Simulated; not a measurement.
# HoNi4Sn, a composed functional: a self-consistent calculation at fixed positions

Program: an electronic-structure code (development build), plane waves with its own PAW datasets. The cell is a known structure type with other elements put in, at an estimated volume. It was generated, and needn't be a real material.

## Input

Lengths are in Å, energies in eV and positions fractional. Keys for the starting density, mixing and convergence are left out.

```yaml
crystal:
  lattice:
    - [0.0, 3.55282665, 3.55282665]
    - [3.55282665, 0.0, 3.55282665]
    - [3.55282665, 3.55282665, 0.0]
  atoms:
    - { symbol: Ho, position: [0.0, 0.0, 0.0] }
    - { symbol: Ni, position: [0.623, 0.623, 0.623] }
    - { symbol: Ni, position: [0.131, 0.623, 0.623] }
    - { symbol: Ni, position: [0.623, 0.623, 0.131] }
    - { symbol: Ni, position: [0.623, 0.131, 0.623] }
    - { symbol: Sn, position: [0.25, 0.25, 0.25] }
kpoints:
  mp_grid: { grid: [5, 5, 5], shift: [0.0, 0.0, 0.0] }
magnetization:
  spin_polarized: false
scf:
  occupations: { method: fermi_dirac, width: 0.0214 }
hamiltonian:
  pseudopotentials: { kind: paw }
  xc: { exchange: r2scan, correlation: pbesol }
basis:
  ecutwfc: 500
```

## Result

- Free energy: -40787.2234 eV per cell, -6797.8706 eV per atom (its zero depends on the PAW datasets)
- Energy extrapolated to zero smearing: -40787.1972 eV per cell
- Valence electrons: 107
- k-points at the start of the run: 63 (the crystal's symmetry wasn't imposed)
- Spin: not polarised

Electrons near each atom are the smooth valence density's integral over a sphere (radii in Å: Ho 1.40, Ni 1.38, Sn 1.40). The spheres may overlap, only waves up to 11 Å⁻¹ are summed, and the values aren't ionic charges.

| Atom | Electrons |
|---|---|
| Ho 1 | 18.92 |
| Ni 2 | 17.73 |
| Ni 3 | 17.73 |
| Ni 4 | 17.73 |
| Ni 5 | 17.73 |
| Sn 6 | 12.17 |

Long-wave Fourier components of the smooth valence density, as its integral over the cell times exp(-iG·r), in electrons:

| h k l | d, Å | Re | Im |
|---|---|---|---|
| 0 1 0 | 4.103 | -6.45 | 10.8 |
| 1 0 0 | 4.103 | -6.44 | 10.8 |
| 1 1 1 | 4.103 | -6.44 | -10.8 |
| 0 0 1 | 4.103 | -6.45 | 10.8 |
| 0 1 1 | 3.553 | 7.20 | 0.00 |
| 1 0 1 | 3.553 | 7.20 | 0.00 |
| 1 1 0 | 3.553 | 7.20 | 0.00 |
| 1 1 2 | 2.512 | 18.7 | 0.00 |
| 1 2 1 | 2.512 | 18.7 | 0.00 |
| 1 -1 0 | 2.512 | 18.7 | 0.00 |
| 2 1 1 | 2.512 | 18.7 | 0.00 |
| 0 1 -1 | 2.512 | 18.7 | 0.00 |
| 1 0 -1 | 2.512 | 18.7 | 0.00 |
| 0 1 2 | 2.142 | 25.5 | 21.6 |

This state isn't known to be the ground state.
